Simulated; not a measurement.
# YNi, PBE0: a self-consistent calculation at fixed positions

Program: an electronic-structure code (development build), plane waves with its own PAW datasets. The cell is a known structure type with other elements put in, at an estimated volume. It was generated, and needn't be a real material.

## Input

Lengths are in Å, energies in eV and positions fractional. Keys for the starting density, mixing and convergence are left out.

```yaml
crystal:
  lattice:
    - [3.35009639, 0.0, 0.0]
    - [0.0, 3.35009639, 0.0]
    - [0.0, 0.0, 3.35009639]
  atoms:
    - { symbol: "Y", position: [0.5, 0.5, 0.5], spin: 0.0 }
    - { symbol: Ni, position: [0.0, 0.0, 0.0], spin: 2.0 }
kpoints:
  mp_grid: { grid: [5, 5, 5], shift: [0, 0, 0] }
magnetization:
  spin_polarized: true
scf:
  occupations: { method: fermi_dirac }
hamiltonian:
  pseudopotentials: { kind: paw }
  xc: pbe0
basis:
  ecutwfc: 420
```

## Result

- Free energy: -9689.3488 eV per cell, -4844.6744 eV per atom (its zero depends on the PAW datasets)
- Energy extrapolated to zero smearing: -9689.3430 eV per cell
- Valence electrons: 29
- k-points at the start of the run: 10
- Spin: collinear
- Total spin moment of the cell: about 0.6 μB

Electrons near each atom are the smooth valence density's integral over a sphere (radii in Å: Y 1.40, Ni 1.38). The spheres may overlap, only waves up to 11 Å⁻¹ are summed, and the values aren't ionic charges. The spin moments are the program's own, from other spheres that don't overlap.

| Atom | Electrons | Spin moment, μB |
|---|---|---|
| Y 1 | 8.96 | -0.06 |
| Ni 2 | 17.57 | 0.81 |

Long-wave Fourier components of the smooth valence density, as the integral over the cell of the density times exp(-iG·r), in electrons:

| h k l | d, Å | Re | Im |
|---|---|---|---|
| 0 0 1 | 3.350 | 8.48 | 0.00 |
| 0 1 0 | 3.350 | 8.47 | 0.00 |
| 1 0 0 | 3.350 | 8.47 | 0.00 |
| 0 1 1 | 2.369 | 15.7 | 0.00 |
| 0 1 -1 | 2.369 | 15.7 | 0.00 |
| 1 0 1 | 2.369 | 15.7 | 0.00 |
| 1 0 -1 | 2.369 | 15.7 | 0.00 |
| 1 1 0 | 2.369 | 15.7 | 0.00 |
| 1 -1 0 | 2.369 | 15.7 | 0.00 |
| 1 1 1 | 1.934 | 7.42 | 0.00 |
| 1 1 -1 | 1.934 | 7.42 | 0.00 |
| 1 -1 1 | 1.934 | 7.42 | 0.00 |
| 1 -1 -1 | 1.934 | 7.42 | 0.00 |
| 0 0 2 | 1.675 | 10.6 | 0.00 |

This state isn't known to be the ground state.
